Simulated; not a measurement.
# NC4OH9, r2SCAN: a self-consistent calculation at fixed positions

Program: an electronic-structure code (development build), plane waves with its own PAW datasets. The system is an isolated atom, molecule or cluster in a periodic box.

## Input

Lengths are in Å, energies in eV and positions fractional. Keys for the starting density, mixing and convergence are left out.

```yaml
crystal:
  lattice:
    - [13.040065, 0.0, 0.0]
    - [0.0, 15.003459, 0.0]
    - [0.0, 0.0, 13.788341]
  atoms:
    - { symbol: "N", position: [0.519530575, 0.456474147, 0.494762508] }
    - { symbol: C, position: [0.438788033, 0.465861195, 0.407680739] }
    - { symbol: C, position: [0.521046499, 0.362691048, 0.513387598] }
    - { symbol: O, position: [0.454144097, 0.495472185, 0.570921177] }
    - { symbol: C, position: [0.491534195, 0.581234551, 0.572587685] }
    - { symbol: C, position: [0.585536886, 0.601383498, 0.621601677] }
    - { symbol: H, position: [0.425185076, 0.533644407, 0.389426444] }
    - { symbol: H, position: [0.463212072, 0.424246512, 0.352687362] }
    - { symbol: H, position: [0.37292555, 0.433421483, 0.420546418] }
    - { symbol: H, position: [0.546279084, 0.324123492, 0.452807848] }
    - { symbol: H, position: [0.569673396, 0.357680154, 0.575954332] }
    - { symbol: H, position: [0.449249554, 0.336111037, 0.533858138] }
    - { symbol: H, position: [0.452248611, 0.645236676, 0.538839678] }
    - { symbol: H, position: [0.62707445, 0.552875106, 0.647312638] }
    - { symbol: H, position: [0.614693069, 0.675876508, 0.618526365] }
kpoints:
  mp_grid: { grid: [1, 1, 1], shift: [0.0, 0.0, 0.0] }
magnetization:
  spin_polarized: false
scf:
  occupations: { method: fermi_dirac }
  lower_state_search: "off"
hamiltonian:
  pseudopotentials: { kind: paw }
  xc: r2scan
basis:
  ecutwfc: 500
```

## Result

- Free energy: -2099.6517 eV per cell, -139.9768 eV per atom (its zero depends on the PAW datasets)
- Energy extrapolated to zero smearing: -2099.6517 eV per cell
- Valence electrons: 36
- k-points at the start of the run: 1
- Spin: not polarised

Electrons near each atom are the smooth valence density's integral over a sphere (radii in Å: N 1.02, C 1.06, O 0.95, H 0.66). The spheres may overlap, only waves up to 11 Å⁻¹ are summed, and the values aren't ionic charges.

| Atom | Electrons |
|---|---|
| N 1 | 5.30 |
| C 2 | 4.71 |
| C 3 | 4.88 |
| O 4 | 5.93 |
| C 5 | 4.56 |
| C 6 | 4.43 |
| H 7 | 0.91 |
| H 8 | 0.96 |
| H 9 | 1.01 |
| H 10 | 0.90 |
| H 11 | 0.91 |
| H 12 | 0.93 |
| H 13 | 0.77 |
| H 14 | 1.03 |
| H 15 | 0.76 |

Long-wave Fourier components of the smooth valence density, as its integral over the cell times exp(-iG·r), in electrons:

| h k l | d, Å | Re | Im |
|---|---|---|---|
| 0 1 0 | 15.004 | -29.9 | -2.14 |
| 0 0 1 | 13.788 | -30.9 | 5.26 |
| 1 0 0 | 13.040 | -32.7 | -0.14 |
| 0 1 1 | 10.152 | 21.9 | -1.03 |
| 0 1 -1 | 10.152 | 29.3 | 6.76 |
| 1 1 0 | 9.842 | 25.8 | 3.41 |
| 1 -1 0 | 9.842 | 28.7 | -1.41 |
| 1 0 1 | 9.474 | 25.3 | -4.13 |
| 1 0 -1 | 9.474 | 31.2 | 5.05 |
| 1 1 1 | 8.011 | -17.2 | -1.51 |
| 1 1 -1 | 8.011 | -28.1 | -6.62 |
| 1 -1 1 | 8.011 | -25.0 | 6.18 |
| 1 -1 -1 | 8.011 | -23.5 | -2.46 |
| 0 2 0 | 7.502 | 16.4 | 2.51 |

This state isn't known to be the ground state.
